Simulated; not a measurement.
# I2Zn2O8H2, PBE: a self-consistent calculation at fixed positions

Program: an electronic-structure code (development build), plane waves with its own PAW datasets. The cell is a crystal's, with a point defect. It was generated, and needn't be a real material.

## Input

Lengths are in Å, energies in eV and positions fractional. Keys for the starting density, mixing and convergence are left out.

```yaml
crystal:
  lattice:
    - [4.629975, -0.001095, 0.001795]
    - [2.316303, -5.584381, -0.002108]
    - [-0.00035, -0.003386, -6.291454]
  atoms:
    - { symbol: I, position: [0.778954, 0.392788, 0.669503] }
    - { symbol: I, position: [0.154252, 0.60527, 0.134647] }
    - { symbol: Zn, position: [0.482329, 0.997537, 0.909869] }
    - { symbol: Zn, position: [0.456321, 0.98958, 0.39274] }
    - { symbol: O, position: [0.697714, 0.104684, 0.64233] }
    - { symbol: O, position: [0.824443, 0.876619, 0.142467] }
    - { symbol: O, position: [0.036602, 0.318114, 0.412169] }
    - { symbol: O, position: [0.352863, 0.704077, 0.912946] }
    - { symbol: O, position: [0.573783, 0.328092, 0.433085] }
    - { symbol: O, position: [0.901642, 0.692762, 0.936247] }
    - { symbol: H, position: [0.203583, 0.181671, 0.13589] }
    - { symbol: O, position: [0.378205, 0.827083, 0.649471] }
    - { symbol: H, position: [0.040243, 0.343036, 0.145944] }
    - { symbol: O, position: [0.363245, 0.663675, 0.629422] }
kpoints:
  mp_grid: { grid: [4, 3, 3], shift: [0.0, 0.0, 0.5] }
magnetization:
  spin_polarized: false
scf:
  occupations: { method: cold, width: 0.0637 }
  lower_state_search: "off"
hamiltonian:
  pseudopotentials: { kind: paw }
  xc: pbe
basis:
  ecutwfc: 420
```

## Result

- Free energy: -26197.7525 eV per cell, -1871.2680 eV per atom (its zero depends on the PAW datasets)
- Energy extrapolated to zero smearing: -26197.7532 eV per cell
- Valence electrons: 108
- k-points at the start of the run: 19
- Spin: not polarised

Electrons near each atom are the smooth valence density's integral over a sphere (radii in Å: I 1.40, Zn 1.40, O 0.95, H 0.66). The spheres may overlap, only waves up to 11 Å⁻¹ are summed, and the values aren't ionic charges.

| Atom | Electrons |
|---|---|
| I 1 | 15.77 |
| I 2 | 16.76 |
| Zn 3 | 11.45 |
| Zn 4 | 11.28 |
| O 5 | 5.67 |
| O 6 | 5.86 |
| O 7 | 5.63 |
| O 8 | 5.80 |
| O 9 | 5.67 |
| O 10 | 6.03 |
| H 11 | 0.68 |
| O 12 | 6.94 |
| H 13 | 0.68 |
| O 14 | 6.94 |

Long-wave Fourier components of the smooth valence density, as its integral over the cell times exp(-iG·r), in electrons:

| h k l | d, Å | Re | Im |
|---|---|---|---|
| 0 0 1 | 6.292 | -2.62 | 7.83 |
| 0 1 0 | 5.584 | -1.51 | 9.58 |
| 1 1 0 | 4.278 | -5.26 | 0.11 |
| 1 0 0 | 4.276 | -13.4 | -0.55 |
| 0 1 1 | 4.178 | 1.51 | 22.2 |
| 0 1 -1 | 4.174 | -1.34 | 24.0 |
| 1 0 -1 | 3.538 | 22.5 | 3.01 |
| 1 1 1 | 3.538 | 7.76 | 30.6 |
| 1 1 -1 | 3.538 | -28.6 | 4.92 |
| 1 0 1 | 3.535 | -1.63 | -20.0 |
| 0 0 2 | 3.146 | 5.32 | -6.68 |
| 1 2 0 | 2.902 | -31.5 | -0.04 |
| 1 -1 0 | 2.901 | -39.2 | 2.98 |
| 0 2 0 | 2.792 | 5.20 | 2.86 |

This state isn't known to be the ground state.
